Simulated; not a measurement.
# SnThNi, a composed functional: a self-consistent calculation at fixed positions

Program: an electronic-structure code (development build), plane waves with its own PAW datasets. The cell matches entry 1538067 of the Crystallography Open Database, at 1.019 times its volume per atom.

## Input

Lengths are in Å, energies in eV and positions fractional. Keys for the starting density, mixing and convergence are left out.

```yaml
crystal:
  lattice:
    - [0.0, 3.29016, 3.29016]
    - [3.29016, 0.0, 3.29016]
    - [3.29016, 3.29016, 0.0]
  atoms:
    - { symbol: Sn, position: [0.5, 0.5, 0.5] }
    - { symbol: Th, position: [0.25, 0.25, 0.25] }
    - { symbol: Ni, position: [0.0, 0.0, 0.0], spin: 2.0 }
kpoints:
  mp_grid: { grid: [5, 5, 5], shift: [0, 0, 0] }
magnetization:
  spin_polarized: true
scf:
  occupations: { method: fermi_dirac, width: 0.0756 }
hamiltonian:
  pseudopotentials: { kind: paw }
  xc: { preset: r2scan0, exx: 0.199 }
basis:
  ecutwfc: 500
```

## Result

- Free energy: -25121.5765 eV per cell, -8373.8588 eV per atom (its zero depends on the PAW datasets)
- Energy extrapolated to zero smearing: -25121.5719 eV per cell
- Valence electrons: 44
- k-points at the start of the run: 10
- Spin: collinear
- Total spin moment of the cell: about 1.1 μB

Electrons near each atom are the smooth valence density's integral over a sphere (radii in Å: Sn 1.40, Th 1.40, Ni 1.38). The spheres may overlap, only waves up to 11 Å⁻¹ are summed, and the values aren't ionic charges. The spin moments are the program's own, from other spheres that don't overlap.

| Atom | Electrons | Spin moment, μB |
|---|---|---|
| Sn 1 | 12.64 | 0.10 |
| Th 2 | 8.69 | 0.00 |
| Ni 3 | 17.50 | 0.95 |

Long-wave Fourier components of the smooth valence density, as the integral over the cell of the density times exp(-iG·r), in electrons:

| h k l | d, Å | Re | Im |
|---|---|---|---|
| 0 1 0 | 3.799 | 5.19 | -5.58 |
| 1 0 0 | 3.799 | 5.19 | -5.58 |
| 1 1 1 | 3.799 | 5.19 | 5.58 |
| 0 0 1 | 3.799 | 5.19 | -5.58 |
| 0 1 1 | 3.290 | 18.5 | 0.00 |
| 1 0 1 | 3.290 | 18.5 | 0.00 |
| 1 1 0 | 3.290 | 18.5 | 0.00 |
| 1 2 1 | 2.326 | 20.0 | 0.00 |
| 2 1 1 | 2.326 | 20.0 | 0.00 |
| 0 1 -1 | 2.326 | 20.0 | 0.00 |
| 1 0 -1 | 2.326 | 20.0 | 0.00 |
| 1 1 2 | 2.326 | 20.0 | 0.00 |
| 1 -1 0 | 2.326 | 20.0 | 0.00 |
| 2 2 1 | 1.984 | 5.38 | -0.91 |

This state isn't known to be the ground state.
